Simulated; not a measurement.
# ThPb3, PBEsol: a self-consistent calculation at fixed positions

Program: an electronic-structure code (development build), plane waves with its own PAW datasets. The cell is a known structure type with other elements put in, at an estimated volume. It was generated, and needn't be a real material.

## Input

Lengths are in Å, energies in eV and positions fractional. Keys for the starting density, mixing and convergence are left out.

```yaml
crystal:
  lattice:
    - [4.826227, 0.0, 0.0]
    - [0.0, 4.826227, 0.0]
    - [0.0, 0.0, 4.826227]
  atoms:
    - { symbol: Th, position: [0.0, 0.0, 0.0] }
    - { symbol: Pb, position: [0.0, 0.5, 0.5] }
    - { symbol: Pb, position: [0.5, 0.0, 0.5] }
    - { symbol: Pb, position: [0.5, 0.5, 0.0] }
kpoints:
  mp_grid: { grid: [4, 4, 4], shift: [0.0, 0.0, 0.0] }
magnetization:
  spin_polarized: false
scf:
  occupations: { method: fermi_dirac }
  lower_state_search: "off"
hamiltonian:
  pseudopotentials: { kind: paw }
  xc: pbesol
basis:
  ecutwfc: 420
```

## Result

- Free energy: -48322.0419 eV per cell, -12080.5105 eV per atom (its zero depends on the PAW datasets)
- Energy extrapolated to zero smearing: -48321.9718 eV per cell
- Valence electrons: 54
- k-points at the start of the run: 10
- Spin: not polarised

Electrons near each atom are the smooth valence density's integral over a sphere (radii in Å: Th 1.40, Pb 1.40). The spheres may overlap, only waves up to 11 Å⁻¹ are summed, and the values aren't ionic charges.

| Atom | Electrons |
|---|---|
| Th 1 | 8.53 |
| Pb 2 | 12.12 |
| Pb 3 | 12.12 |
| Pb 4 | 12.12 |

Long-wave Fourier components of the smooth valence density, as its integral over the cell times exp(-iG·r), in electrons:

| h k l | d, Å | Re | Im |
|---|---|---|---|
| 0 0 1 | 4.826 | -3.26 | 0.00 |
| 0 1 0 | 4.826 | -3.26 | 0.00 |
| 1 0 0 | 4.826 | -3.26 | 0.00 |
| 0 1 1 | 3.413 | -3.76 | 0.00 |
| 0 1 -1 | 3.413 | -3.76 | 0.00 |
| 1 0 1 | 3.413 | -3.76 | 0.00 |
| 1 0 -1 | 3.413 | -3.76 | 0.00 |
| 1 1 0 | 3.413 | -3.76 | 0.00 |
| 1 -1 0 | 3.413 | -3.76 | 0.00 |
| 1 1 1 | 2.786 | 23.9 | 0.00 |
| 1 1 -1 | 2.786 | 23.9 | 0.00 |
| 1 -1 1 | 2.786 | 23.9 | 0.00 |
| 1 -1 -1 | 2.786 | 23.9 | 0.00 |
| 0 0 2 | 2.413 | 19.3 | 0.00 |

This state isn't known to be the ground state.
